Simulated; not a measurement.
# Gd4Cu4, PBE: a self-consistent calculation at fixed positions

Program: an electronic-structure code (development build), plane waves with its own PAW datasets. The cell is strained, with displaced atoms. It was generated, and needn't be a real material.

## Input

Lengths are in Å, energies in eV and positions fractional. Keys for the starting density, mixing and convergence are left out.

```yaml
crystal:
  lattice:
    - [7.123797, 3.540329, 0.060588]
    - [0.007273, 7.066113, 0.046278]
    - [0.018724, 0.023139, 3.496628]
  atoms:
    - { symbol: Gd, position: [0.253418, 0.130687, 0.417581] }
    - { symbol: Gd, position: [0.22839, 0.608429, 0.51279] }
    - { symbol: Gd, position: [0.716402, 0.38688, 0.483463] }
    - { symbol: Gd, position: [0.763604, 0.868413, 0.47309] }
    - { symbol: Cu, position: [0.938965, 0.039206, 0.029383] }
    - { symbol: Cu, position: [0.959083, 0.495039, 0.073594] }
    - { symbol: Cu, position: [0.511773, 0.298935, 0.076326] }
    - { symbol: Cu, position: [0.497065, 0.765039, 0.00839] }
kpoints:
  mp_grid: { grid: [3, 3, 5], shift: [0.5, 0.5, 0.0] }
magnetization:
  spin_polarized: false
scf:
  occupations: { method: fermi_dirac }
  lower_state_search: "off"
hamiltonian:
  pseudopotentials: { kind: paw }
  xc: pbe
basis:
  ecutwfc: 420
```

## Result

- Free energy: -63802.1899 eV per cell, -7975.2737 eV per atom (its zero depends on the PAW datasets)
- Energy extrapolated to zero smearing: -63800.5296 eV per cell
- Valence electrons: 148
- k-points at the start of the run: 23
- Spin: not polarised

Electrons near each atom are the smooth valence density's integral over a sphere (radii in Å: Gd 1.40, Cu 1.40). The spheres may overlap, only waves up to 11 Å⁻¹ are summed, and the values aren't ionic charges.

| Atom | Electrons |
|---|---|
| Gd 1 | 15.85 |
| Gd 2 | 15.87 |
| Gd 3 | 16.03 |
| Gd 4 | 15.95 |
| Cu 5 | 18.44 |
| Cu 6 | 18.46 |
| Cu 7 | 18.59 |
| Cu 8 | 18.39 |

Long-wave Fourier components of the smooth valence density, as its integral over the cell times exp(-iG·r), in electrons:

| h k l | d, Å | Re | Im |
|---|---|---|---|
| 1 0 0 | 7.120 | -2.02 | 12.1 |
| 1 1 0 | 6.334 | 4.21 | 1.19 |
| 0 1 0 | 6.324 | -7.01 | -4.44 |
| 2 1 0 | 3.944 | -7.28 | 9.73 |
| 1 -1 0 | 3.937 | 3.05 | 2.69 |
| 2 0 0 | 3.560 | 9.75 | 11.3 |
| 1 2 0 | 3.533 | 10.8 | -13.0 |
| 0 0 1 | 3.496 | 13.0 | -26.0 |
| 2 2 0 | 3.167 | -0.47 | 23.9 |
| 0 2 0 | 3.162 | 3.43 | 5.47 |
| 1 0 1 | 3.151 | 0.11 | 7.46 |
| 1 0 -1 | 3.125 | -3.10 | 9.46 |
| 1 1 1 | 3.083 | 5.95 | -2.70 |
| 0 1 1 | 3.069 | -9.20 | -1.14 |

This state isn't known to be the ground state.
